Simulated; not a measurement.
# NiTl2S4, PBE: a self-consistent calculation at fixed positions

Program: an electronic-structure code (development build), plane waves with its own PAW datasets. The cell is a known structure type with other elements put in, then strained and with its atoms displaced. It was generated, and needn't be a real material.

## Input

Lengths are in Å, energies in eV and positions fractional. Keys for the starting density, mixing and convergence are left out.

```yaml
crystal:
  lattice:
    - [3.899217, 0.021565, -0.024557]
    - [-1.930932, 3.287804, 0.021372]
    - [-0.081023, 0.034646, 12.729116]
  atoms:
    - { symbol: Ni, position: [0.981553, 0.958676, 0.499659] }
    - { symbol: Tl, position: [0.337035, 0.663154, 0.210187] }
    - { symbol: Tl, position: [0.707609, 0.377604, 0.803117] }
    - { symbol: S, position: [0.36274, 0.658573, 0.858131] }
    - { symbol: S, position: [0.641042, 0.328771, 0.137015] }
    - { symbol: S, position: [0.361209, 0.69031, 0.384782] }
    - { symbol: S, position: [0.65086, 0.346322, 0.602429] }
kpoints:
  mp_grid: { grid: [5, 6, 2], shift: [0.5, 0.5, 0.0] }
magnetization:
  spin_polarized: false
scf:
  occupations: { method: fermi_dirac }
  lower_state_search: "off"
hamiltonian:
  pseudopotentials: { kind: paw }
  xc: pbe
basis:
  ecutwfc: 420
```

## Result

- Free energy: -32333.6873 eV per cell, -4619.0982 eV per atom (its zero depends on the PAW datasets)
- Energy extrapolated to zero smearing: -32333.6091 eV per cell
- Valence electrons: 68
- k-points at the start of the run: 30
- Spin: not polarised

Electrons near each atom are the smooth valence density's integral over a sphere (radii in Å: Ni 1.38, Tl 1.40, S 1.32). The spheres may overlap, only waves up to 11 Å⁻¹ are summed, and the values aren't ionic charges.

| Atom | Electrons |
|---|---|
| Ni 1 | 17.11 |
| Tl 2 | 11.72 |
| Tl 3 | 11.67 |
| S 4 | 5.66 |
| S 5 | 5.52 |
| S 6 | 5.37 |
| S 7 | 5.18 |

Long-wave Fourier components of the smooth valence density, as its integral over the cell times exp(-iG·r), in electrons:

| h k l | d, Å | Re | Im |
|---|---|---|---|
| 0 0 1 | 12.728 | -12.1 | -0.60 |
| 0 0 2 | 6.364 | -1.22 | 1.67 |
| 0 0 3 | 4.243 | -32.3 | 1.74 |
| 1 0 0 | 3.373 | 0.15 | 2.67 |
| 1 -1 0 | 3.340 | 2.19 | -2.00 |
| 0 1 0 | 3.298 | -1.73 | 5.01 |
| 1 0 -1 | 3.267 | -2.91 | -3.02 |
| 1 0 1 | 3.254 | -27.6 | 1.03 |
| 1 -1 -1 | 3.242 | -26.9 | 1.32 |
| 1 -1 1 | 3.220 | -3.87 | 2.22 |
| 0 1 1 | 3.197 | -5.79 | -5.75 |
| 0 1 -1 | 3.189 | -26.1 | -2.17 |
| 0 0 4 | 3.182 | 8.94 | -2.03 |
| 1 0 -2 | 2.990 | 17.0 | 1.59 |

This state isn't known to be the ground state.
